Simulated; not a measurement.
# Cr2Na2N2, PBE +U: a self-consistent calculation at fixed positions

Program: an electronic-structure code (development build), plane waves with its own PAW datasets. The cell is a known structure type with other elements put in, at an estimated volume. It was generated, and needn't be a real material.

## Input

Lengths are in Å, energies in eV and positions fractional. Keys for the starting density, mixing and convergence are left out.

```yaml
crystal:
  lattice:
    - [1.510765, 2.616717, 0.0]
    - [-1.510765, 2.616717, 0.0]
    - [0.0, 0.0, 9.881161]
  atoms:
    - { symbol: Cr, position: [0.0, 0.0, 4.0e-05], spin: 3, spin_axis: [1.0, 0.0, 0.0] }
    - { symbol: Cr, position: [0.0, 0.0, 0.50004], spin: 3, spin_axis: [-0.5, 0.86602, 0.0] }
    - { symbol: Na, position: [0.3333, 0.3334, 0.2466] }
    - { symbol: Na, position: [0.6666, 0.6667, 0.7466] }
    - { symbol: "N", position: [0.6667, 0.6666, 0.098] }
    - { symbol: "N", position: [0.3334, 0.3333, 0.598] }
kpoints:
  mp_grid: { grid: [7, 7, 2], shift: [0.0, 0.0, 0.0] }
magnetization:
  noncollinear: true
  spin_orbit: false
scf:
  occupations: { method: cold, width: 0.0669 }
hamiltonian:
  pseudopotentials: { kind: paw }
  xc: pbe
  hubbard:
    sites: [{ species: Cr, l: d, u_eff: 6.48 }]
    projectors: all-electron-ortho-atomic
basis:
  ecutwfc: 420
```

## Result

- Free energy: -10488.8083 eV per cell, -1748.1347 eV per atom (its zero depends on the PAW datasets)
- Energy extrapolated to zero smearing: -10488.8084 eV per cell
- Valence electrons: 56
- k-points at the start of the run: 98
- Spin: spinor wavefunctions
- Total spin moment of the cell: about (0.0, 0.0, 0.0) μB

Electrons near each atom are the smooth valence density's integral over a sphere (radii in Å: Cr 1.40, Na 1.40, N 1.02). The spheres may overlap, only waves up to 11 Å⁻¹ are summed, and the values aren't ionic charges. The spin moments are the program's own, under a smooth weight round each atom that overlaps its neighbours', so an atom can show some of a neighbour's spin and they needn't add up to the total.

| Atom | Electrons | Spin moment (x, y, z), μB |
|---|---|---|
| Cr 1 | 13.68 | 2.85, -1.65, 0.00 |
| Cr 2 | 13.68 | -2.85, 1.65, 0.00 |
| Na 3 | 8.66 | -0.05, 0.03, 0.00 |
| Na 4 | 8.66 | 0.05, -0.03, 0.00 |
| N 5 | 4.90 | -0.08, 0.05, 0.00 |
| N 6 | 4.90 | 0.08, -0.05, 0.00 |

Eigenvalues of the Hubbard occupation matrices (spin and orbital together):

- Cr 1 3d: 0.05 0.05 0.05 0.12 0.12 0.74 0.74 0.95 0.97 0.97
- Cr 2 3d: 0.05 0.05 0.05 0.12 0.12 0.74 0.74 0.95 0.97 0.97

Long-wave Fourier components of the smooth valence density, as its integral over the cell times exp(-iG·r), in electrons:

| h k l | d, Å | Re | Im |
|---|---|---|---|
| 0 0 2 | 4.941 | 10.9 | -9.20 |
| 0 1 0 | 2.617 | 7.68 | 0.00 |
| 1 0 0 | 2.617 | 7.68 | 0.00 |
| 1 1 0 | 2.617 | 7.68 | 0.00 |
| 0 1 1 | 2.530 | -7.71 | 3.93 |
| 0 1 -1 | 2.530 | 7.71 | 3.93 |
| 1 0 1 | 2.530 | -7.71 | 3.93 |
| 1 0 -1 | 2.530 | 7.71 | 3.93 |
| 1 1 1 | 2.530 | 7.71 | -3.93 |
| 1 1 -1 | 2.530 | -7.71 | -3.93 |
| 0 0 4 | 2.470 | 23.9 | -2.47 |
| 0 1 2 | 2.312 | 20.5 | 2.68 |
| 0 1 -2 | 2.312 | 20.5 | -2.68 |
| 1 0 2 | 2.312 | 20.5 | 2.68 |

This state isn't known to be the ground state.
